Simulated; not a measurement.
# Ca2C2N4, PBE: a self-consistent calculation at fixed positions

Program: an electronic-structure code (development build), plane waves with its own PAW datasets. The cell is a slab in vacuum. It was generated, and needn't be a real material.

## Input

Lengths are in Å, energies in eV and positions fractional. Keys for the starting density, mixing and convergence are left out.

```yaml
crystal:
  lattice:
    - [3.732203, 0.0, 0.0]
    - [1.776326, -5.075649, 0.0]
    - [0.0, 0.0, 22.93141186]
  atoms:
    - { symbol: Ca, position: [0.679572, 0.865769, 0.47581038] }
    - { symbol: Ca, position: [0.228398, 0.751894, 0.61206207] }
    - { symbol: C, position: [0.368352, 0.461871, 0.40455139] }
    - { symbol: C, position: [0.972331, 0.323058, 0.54070162] }
    - { symbol: "N", position: [0.509978, 0.213985, 0.38793793] }
    - { symbol: "N", position: [0.057892, 0.072937, 0.52853055] }
    - { symbol: "N", position: [0.245575, 0.715362, 0.41416611] }
    - { symbol: "N", position: [0.840249, 0.554274, 0.55413153] }
kpoints:
  mp_grid: { grid: [5, 4, 1], shift: [0.0, 0.0, 0.0] }
magnetization:
  spin_polarized: false
scf:
  occupations: { method: fermi_dirac }
hamiltonian:
  pseudopotentials: { kind: paw }
  xc: pbe
basis:
  ecutwfc: 420
```

## Result

- Free energy: -5672.9148 eV per cell, -709.1143 eV per atom (its zero depends on the PAW datasets)
- Energy extrapolated to zero smearing: -5672.8289 eV per cell
- Valence electrons: 48
- k-points at the start of the run: 11
- Spin: not polarised

Electrons near each atom are the smooth valence density's integral over a sphere (radii in Å: Ca 1.40, C 1.06, N 1.02). The spheres may overlap, only waves up to 11 Å⁻¹ are summed, and the values aren't ionic charges.

| Atom | Electrons |
|---|---|
| Ca 1 | 8.50 |
| Ca 2 | 8.35 |
| C 3 | 4.71 |
| C 4 | 5.02 |
| N 5 | 4.90 |
| N 6 | 5.17 |
| N 7 | 5.05 |
| N 8 | 5.37 |

Long-wave Fourier components of the smooth valence density, as its integral over the cell times exp(-iG·r), in electrons:

| h k l | d, Å | Re | Im |
|---|---|---|---|
| 0 0 1 | 22.931 | -41.9 | 0.26 |
| 0 0 2 | 11.466 | 26.6 | -0.25 |
| 0 0 3 | 7.644 | -9.04 | 0.26 |
| 0 0 4 | 5.733 | -4.09 | -0.88 |
| 0 1 0 | 5.076 | 0.82 | 9.43 |
| 0 1 1 | 4.956 | -5.76 | -8.32 |
| 0 1 -1 | 4.956 | 3.09 | -7.82 |
| 0 1 2 | 4.641 | 8.31 | 5.38 |
| 0 1 -2 | 4.641 | -2.85 | 3.89 |
| 0 0 5 | 4.586 | 9.27 | 2.19 |
| 0 1 3 | 4.228 | -6.86 | -2.19 |
| 0 1 -3 | 4.228 | -2.35 | 0.98 |
| 0 0 6 | 3.822 | -7.18 | -3.74 |
| 0 1 4 | 3.800 | 2.28 | 0.21 |

This state isn't known to be the ground state.
